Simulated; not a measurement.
# GeS, a composed functional: a self-consistent calculation at fixed positions

Program: an electronic-structure code (development build), plane waves with its own PAW datasets. The system is an isolated atom, molecule or cluster in a periodic box.

## Input

Lengths are in Å, energies in eV and positions fractional. Keys for the starting density, mixing and convergence are left out.

```yaml
crystal:
  lattice:
    - [9.985678, 0.0, 0.0]
    - [0.0, 9.985678, 0.0]
    - [0.0, 0.0, 9.985678]
  atoms:
    - { symbol: Ge, position: [0.5, 0.5, 0.405996073], spin: 1.0 }
    - { symbol: S, position: [0.5, 0.5, 0.594003927], spin: 1.0 }
kpoints:
  mp_grid: { grid: [1, 1, 1], shift: [0.0, 0.0, 0.0] }
magnetization:
  spin_polarized: true
scf:
  occupations: { method: fermi_dirac }
hamiltonian:
  pseudopotentials: { kind: paw }
  xc: { exchange: r2scan, correlation: pbe }
basis:
  ecutwfc: 500
```

## Result

- Free energy: -5206.7862 eV per cell, -2603.3931 eV per atom (its zero depends on the PAW datasets)
- Energy extrapolated to zero smearing: -5206.7862 eV per cell
- Valence electrons: 20
- k-points at the start of the run: 1
- Spin: collinear, with every site's spin moment under 0.01 μB

Electrons near each atom are the smooth valence density's integral over a sphere (radii in Å: Ge 1.40, S 1.32). The spheres may overlap, only waves up to 11 Å⁻¹ are summed, and the values aren't ionic charges.

| Atom | Electrons |
|---|---|
| Ge 1 | 13.16 |
| S 2 | 5.59 |

Long-wave Fourier components of the smooth valence density, as its integral over the cell times exp(-iG·r), in electrons:

| h k l | d, Å | Re | Im |
|---|---|---|---|
| 0 0 1 | 9.986 | -15.7 | -4.18 |
| 0 1 0 | 9.986 | -19.0 | 0.00 |
| 1 0 0 | 9.986 | -19.0 | 0.00 |
| 0 1 1 | 7.061 | 14.9 | 4.17 |
| 0 1 -1 | 7.061 | 14.9 | -4.17 |
| 1 0 1 | 7.061 | 14.9 | 4.17 |
| 1 0 -1 | 7.061 | 14.9 | -4.17 |
| 1 1 0 | 7.061 | 18.0 | 0.00 |
| 1 -1 0 | 7.061 | 18.0 | 0.00 |
| 1 1 1 | 5.765 | -14.2 | -4.15 |
| 1 1 -1 | 5.765 | -14.2 | 4.15 |
| 1 -1 1 | 5.765 | -14.2 | -4.15 |
| 1 -1 -1 | 5.765 | -14.2 | 4.15 |
| 0 0 2 | 4.993 | 6.20 | 6.60 |

This state isn't known to be the ground state.
